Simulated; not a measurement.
# Hg2O6Rb4, r2SCAN: a self-consistent calculation at fixed positions

Program: an electronic-structure code (development build), plane waves with its own PAW datasets. The cell is a known structure type with other elements put in, then strained and with its atoms displaced. It was generated, and needn't be a real material.

## Input

Lengths are in Å, energies in eV and positions fractional. Keys for the starting density, mixing and convergence are left out.

```yaml
crystal:
  lattice:
    - [5.271172, 3.648137, 0.001472]
    - [5.274582, -3.653069, -0.009292]
    - [0.004337, -0.008634, -5.856415]
  atoms:
    - { symbol: Hg, position: [0.101281, 0.907011, 0.754621] }
    - { symbol: Hg, position: [0.907794, 0.091848, 0.247295] }
    - { symbol: O, position: [0.116513, 0.12535, 0.998044] }
    - { symbol: O, position: [0.877599, 0.883735, 0.501156] }
    - { symbol: O, position: [0.880119, 0.869102, 0.000416] }
    - { symbol: O, position: [0.127997, 0.113787, 0.500581] }
    - { symbol: O, position: [0.388428, 0.610773, 0.804821] }
    - { symbol: O, position: [0.619295, 0.385618, 0.30303] }
    - { symbol: Rb, position: [0.481304, 0.194398, 0.752985] }
    - { symbol: Rb, position: [0.508963, 0.803957, 0.239916] }
    - { symbol: Rb, position: [0.79347, 0.515174, 0.749829] }
    - { symbol: Rb, position: [0.180576, 0.491817, 0.247472] }
kpoints:
  mp_grid: { grid: [3, 3, 3], shift: [0.0, 0.5, 0.5] }
magnetization:
  spin_polarized: false
scf:
  occupations: { method: cold, width: 0.0269 }
  lower_state_search: "off"
hamiltonian:
  pseudopotentials: { kind: paw }
  xc: r2scan
basis:
  ecutwfc: 500
```

## Result

- Free energy: -44169.9629 eV per cell, -3680.8302 eV per atom (its zero depends on the PAW datasets)
- Energy extrapolated to zero smearing: -44169.9634 eV per cell
- Valence electrons: 112
- k-points at the start of the run: 14
- Spin: not polarised

Electrons near each atom are the smooth valence density's integral over a sphere (radii in Å: Hg 1.40, O 0.95, Rb 1.40). The spheres may overlap, only waves up to 11 Å⁻¹ are summed, and the values aren't ionic charges.

| Atom | Electrons |
|---|---|
| Hg 1 | 18.98 |
| Hg 2 | 18.97 |
| O 3 | 5.64 |
| O 4 | 5.59 |
| O 5 | 5.60 |
| O 6 | 5.61 |
| O 7 | 5.54 |
| O 8 | 5.52 |
| Rb 9 | 7.51 |
| Rb 10 | 7.51 |
| Rb 11 | 7.52 |
| Rb 12 | 7.50 |

Long-wave Fourier components of the smooth valence density, as its integral over the cell times exp(-iG·r), in electrons:

| h k l | d, Å | Re | Im |
|---|---|---|---|
| 0 1 0 | 6.005 | 27.3 | 0.55 |
| 1 0 0 | 6.000 | 27.0 | -0.67 |
| 0 0 1 | 5.856 | 1.54 | 0.12 |
| 1 1 0 | 5.273 | 34.6 | -1.50 |
| 0 1 1 | 4.200 | -13.2 | 2.79 |
| 1 0 -1 | 4.194 | -14.0 | -0.94 |
| 1 0 1 | 4.188 | 14.7 | -3.80 |
| 0 1 -1 | 4.186 | 13.2 | 2.73 |
| 1 1 1 | 3.921 | 0.82 | 0.12 |
| 1 1 -1 | 3.916 | -0.57 | -0.29 |
| 1 -1 0 | 3.651 | 26.5 | -1.09 |
| 1 2 0 | 3.168 | 13.0 | -0.30 |
| 2 1 0 | 3.166 | 12.1 | 0.24 |
| 1 -1 -1 | 3.102 | -31.2 | 2.70 |

This state isn't known to be the ground state.
